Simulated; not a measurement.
# F6LiCeTl2, PBE +U: a self-consistent calculation at fixed positions

Program: an electronic-structure code (development build), plane waves with its own PAW datasets. The cell is a known structure type with other elements put in, at an estimated volume. It was generated, and needn't be a real material.

## Input

Lengths are in Å, energies in eV and positions fractional. Keys for the starting density, mixing and convergence are left out.

```yaml
crystal:
  lattice:
    - [0.0, 4.16231697, 4.16231697]
    - [4.16231697, 0.0, 4.16231697]
    - [4.16231697, 4.16231697, 0.0]
  atoms:
    - { symbol: F, position: [0.756, 0.244, 0.244] }
    - { symbol: F, position: [0.244, 0.756, 0.244] }
    - { symbol: F, position: [0.244, 0.756, 0.756] }
    - { symbol: F, position: [0.756, 0.244, 0.756] }
    - { symbol: F, position: [0.244, 0.244, 0.756] }
    - { symbol: F, position: [0.756, 0.756, 0.244] }
    - { symbol: Li, position: [0.5, 0.5, 0.5] }
    - { symbol: Ce, position: [0.0, 0.0, 0.0] }
    - { symbol: Tl, position: [0.25, 0.25, 0.25] }
    - { symbol: Tl, position: [0.75, 0.75, 0.75] }
kpoints:
  mp_grid: { grid: [4, 4, 4], shift: [0.0, 0.0, 0.0] }
magnetization:
  spin_polarized: true
scf:
  occupations: { method: fermi_dirac }
hamiltonian:
  pseudopotentials: { kind: paw }
  xc: pbe
  hubbard:
    projectors: all-electron-ortho-atomic
    sites: [{ species: Ce, l: f, u_eff: 3.99 }]
basis:
  ecutwfc: 420
```

## Result

- Free energy: -34525.7094 eV per cell, -3452.5709 eV per atom (its zero depends on the PAW datasets)
- Energy extrapolated to zero smearing: -34525.6933 eV per cell
- Valence electrons: 83
- k-points at the start of the run: 8
- Spin: collinear
- Total spin moment of the cell: about 0.9 μB

Electrons near each atom are the smooth valence density's integral over a sphere (radii in Å: F 0.96, Li 1.40, Ce 1.40, Tl 1.40). The spheres may overlap, only waves up to 11 Å⁻¹ are summed, and the values aren't ionic charges. The spin moments are the program's own, from other spheres that don't overlap.

| Atom | Electrons | Spin moment, μB |
|---|---|---|
| F 1 | 6.78 | 0.00 |
| F 2 | 6.78 | 0.00 |
| F 3 | 6.78 | 0.00 |
| F 4 | 6.78 | 0.00 |
| F 5 | 6.78 | 0.00 |
| F 6 | 6.78 | 0.00 |
| Li 7 | 2.96 | 0.00 |
| Ce 8 | 10.39 | 0.76 |
| Tl 9 | 11.15 | 0.01 |
| Tl 10 | 11.15 | 0.01 |

Eigenvalues of the Hubbard occupation matrices (spin up; spin down):

- Ce 8 4f: 0.02 0.02 0.02 0.05 0.05 0.05 0.89; 0.00 0.02 0.02 0.02 0.04 0.04 0.04

Long-wave Fourier components of the smooth valence density, as its integral over the cell times exp(-iG·r), in electrons:

| h k l | d, Å | Re | Im |
|---|---|---|---|
| 0 0 1 | 4.806 | 7.15 | 0.00 |
| 0 1 0 | 4.806 | 7.15 | 0.00 |
| 1 0 0 | 4.806 | 7.15 | 0.00 |
| 1 1 1 | 4.806 | 7.15 | 0.00 |
| 0 1 1 | 4.162 | 3.72 | 0.00 |
| 1 0 1 | 4.162 | 3.72 | 0.00 |
| 1 1 0 | 4.162 | 3.72 | 0.00 |
| 0 1 -1 | 2.943 | 9.17 | 0.00 |
| 1 0 -1 | 2.943 | 9.17 | 0.00 |
| 1 1 2 | 2.943 | 9.17 | 0.00 |
| 1 2 1 | 2.943 | 9.17 | 0.00 |
| 1 -1 0 | 2.943 | 9.17 | 0.00 |
| 2 1 1 | 2.943 | 9.17 | 0.00 |
| 0 1 2 | 2.510 | 1.30 | 0.00 |

This state isn't known to be the ground state. An open f shell has many self-consistent states, and a run often ends in a higher one.
